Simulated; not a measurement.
# As2Cs2H4O8, PBE: a self-consistent calculation at fixed positions

Program: an electronic-structure code (development build), plane waves with its own PAW datasets. The cell is strained, with displaced atoms. It was generated, and needn't be a real material.

## Input

Lengths are in Å, energies in eV and positions fractional. Keys for the starting density, mixing and convergence are left out.

```yaml
crystal:
  lattice:
    - [-0.011325, 5.596206, 4.022669]
    - [-0.022582, -5.630407, 4.070919]
    - [6.003774, 0.022938, -4.071601]
  atoms:
    - { symbol: As, position: [0.986437, 0.991884, 0.006376] }
    - { symbol: As, position: [0.754112, 0.247234, 0.505553] }
    - { symbol: Cs, position: [0.494961, 0.496927, 0.039911] }
    - { symbol: Cs, position: [0.226393, 0.719825, 0.499786] }
    - { symbol: H, position: [0.011853, 0.644001, 0.914627] }
    - { symbol: H, position: [0.718389, 0.112293, 0.086935] }
    - { symbol: H, position: [0.84966, 0.973629, 0.590397] }
    - { symbol: H, position: [0.403765, 0.243346, 0.416643] }
    - { symbol: O, position: [0.215986, 0.280734, 0.237702] }
    - { symbol: O, position: [0.036275, 0.962178, 0.763066] }
    - { symbol: O, position: [0.71148, 0.257004, 0.242416] }
    - { symbol: O, position: [0.039737, 0.474573, 0.747028] }
    - { symbol: O, position: [0.012637, 0.773867, 0.0616] }
    - { symbol: O, position: [0.731339, 0.983313, 0.94848] }
    - { symbol: O, position: [0.735365, 0.987264, 0.451552] }
    - { symbol: O, position: [0.533852, 0.268166, 0.571669] }
kpoints:
  mp_grid: { grid: [3, 3, 3], shift: [0.0, 0.5, 0.0] }
magnetization:
  spin_polarized: false
scf:
  occupations: { method: fermi_dirac }
  lower_state_search: "off"
hamiltonian:
  pseudopotentials: { kind: paw }
  xc: pbe
basis:
  ecutwfc: 420
```

## Result

- Free energy: -25657.0971 eV per cell, -1603.5686 eV per atom (its zero depends on the PAW datasets)
- Energy extrapolated to zero smearing: -25657.0971 eV per cell
- Valence electrons: 100
- k-points at the start of the run: 14
- Spin: not polarised

Electrons near each atom are the smooth valence density's integral over a sphere (radii in Å: As 1.40, Cs 1.40, H 0.66, O 0.95). The spheres may overlap, only waves up to 11 Å⁻¹ are summed, and the values aren't ionic charges.

| Atom | Electrons |
|---|---|
| As 1 | 15.93 |
| As 2 | 15.73 |
| Cs 3 | 6.69 |
| Cs 4 | 6.69 |
| H 5 | 0.74 |
| H 6 | 0.83 |
| H 7 | 0.77 |
| H 8 | 0.77 |
| O 9 | 5.61 |
| O 10 | 5.60 |
| O 11 | 5.66 |
| O 12 | 5.60 |
| O 13 | 5.79 |
| O 14 | 5.89 |
| O 15 | 5.88 |
| O 16 | 5.78 |

Long-wave Fourier components of the smooth valence density, as its integral over the cell times exp(-iG·r), in electrons:

| h k l | d, Å | Re | Im |
|---|---|---|---|
| 0 0 1 | 5.987 | 1.04 | -1.22 |
| 0 1 -1 | 5.794 | 16.6 | 15.7 |
| 0 1 0 | 5.755 | 16.4 | -16.4 |
| 1 0 -1 | 5.752 | 15.1 | -15.7 |
| 1 0 0 | 5.725 | 18.0 | 17.4 |
| 1 -1 0 | 5.613 | -0.74 | 1.54 |
| 1 -1 1 | 4.099 | 33.4 | -2.76 |
| 1 -1 -1 | 4.091 | 31.4 | 1.64 |
| 1 1 -1 | 4.047 | -0.41 | 1.41 |
| 0 1 -2 | 3.426 | 19.3 | -2.66 |
| 1 0 -2 | 3.415 | 1.81 | 17.0 |
| 0 1 1 | 3.402 | 1.91 | 17.1 |
| 1 0 1 | 3.398 | 16.5 | -0.21 |
| 1 1 -2 | 3.366 | 25.9 | 22.1 |

This state isn't known to be the ground state.
